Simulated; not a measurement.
# Sm2Pd2K2O6, r2SCAN: a self-consistent calculation at fixed positions

Program: an electronic-structure code (development build), plane waves with its own PAW datasets. The cell is strained, with displaced atoms. It was generated, and needn't be a real material.

## Input

Lengths are in Å, energies in eV and positions fractional. Keys for the starting density, mixing and convergence are left out.

```yaml
crystal:
  lattice:
    - [-0.076209, 3.951145, 0.038652]
    - [6.720777, -2.102664, -0.052569]
    - [1.934102, -0.105964, -7.370899]
  atoms:
    - { symbol: Sm, position: [0.599474, 0.283045, 0.895954] }
    - { symbol: Sm, position: [0.347102, 0.698637, 0.079917] }
    - { symbol: Pd, position: [0.008296, 0.006424, 0.237628] }
    - { symbol: Pd, position: [0.952049, 0.00294, 0.740601] }
    - { symbol: K, position: [0.321107, 0.690953, 0.557969] }
    - { symbol: K, position: [0.658645, 0.27899, 0.430158] }
    - { symbol: O, position: [0.80511, 0.664048, 0.876481] }
    - { symbol: O, position: [0.195487, 0.311273, 0.132245] }
    - { symbol: O, position: [0.494934, 0.996797, 0.797097] }
    - { symbol: O, position: [0.52799, 0.000397, 0.197357] }
    - { symbol: O, position: [0.106195, 0.278551, 0.746445] }
    - { symbol: O, position: [0.841765, 0.685157, 0.289674] }
kpoints:
  mp_grid: { grid: [5, 3, 3], shift: [0.5, 0.5, 0.5] }
magnetization:
  spin_polarized: false
scf:
  occupations: { method: fermi_dirac }
  lower_state_search: standard
hamiltonian:
  pseudopotentials: { kind: paw }
  xc: r2scan
basis:
  ecutwfc: 500
```

## Result

- Free energy: -36981.6724 eV per cell, -3081.8060 eV per atom (its zero depends on the PAW datasets)
- Energy extrapolated to zero smearing: -36981.4114 eV per cell
- Valence electrons: 122
- k-points at the start of the run: 23
- Spin: not polarised

Electrons near each atom are the smooth valence density's integral over a sphere (radii in Å: Sm 1.40, Pd 1.40, K 1.40, O 0.95). The spheres may overlap, only waves up to 11 Å⁻¹ are summed, and the values aren't ionic charges.

| Atom | Electrons |
|---|---|
| Sm 1 | 13.72 |
| Sm 2 | 13.54 |
| Pd 3 | 17.68 |
| Pd 4 | 17.85 |
| K 5 | 7.86 |
| K 6 | 7.88 |
| O 7 | 5.59 |
| O 8 | 5.63 |
| O 9 | 5.77 |
| O 10 | 5.73 |
| O 11 | 5.78 |
| O 12 | 5.62 |

Long-wave Fourier components of the smooth valence density, as its integral over the cell times exp(-iG·r), in electrons:

| h k l | d, Å | Re | Im |
|---|---|---|---|
| 0 0 1 | 7.360 | 19.3 | 1.18 |
| 0 1 0 | 6.453 | 24.1 | -2.37 |
| 0 1 1 | 5.625 | 9.62 | 0.32 |
| 0 1 -1 | 4.330 | -10.9 | -1.17 |
| 1 -1 0 | 3.810 | 9.55 | 3.63 |
| 1 0 0 | 3.742 | 6.15 | 2.37 |
| 0 0 2 | 3.680 | -27.7 | 0.27 |
| 0 1 2 | 3.624 | -21.5 | 0.82 |
| 1 -1 -1 | 3.522 | 0.81 | 0.69 |
| 1 0 1 | 3.415 | -13.8 | -3.92 |
| 0 2 1 | 3.283 | -8.13 | -1.28 |
| 1 0 -1 | 3.262 | -0.83 | -1.67 |
| 1 -1 1 | 3.260 | -0.23 | -1.05 |
| 0 2 0 | 3.227 | -4.47 | -7.55 |

This state isn't known to be the ground state.
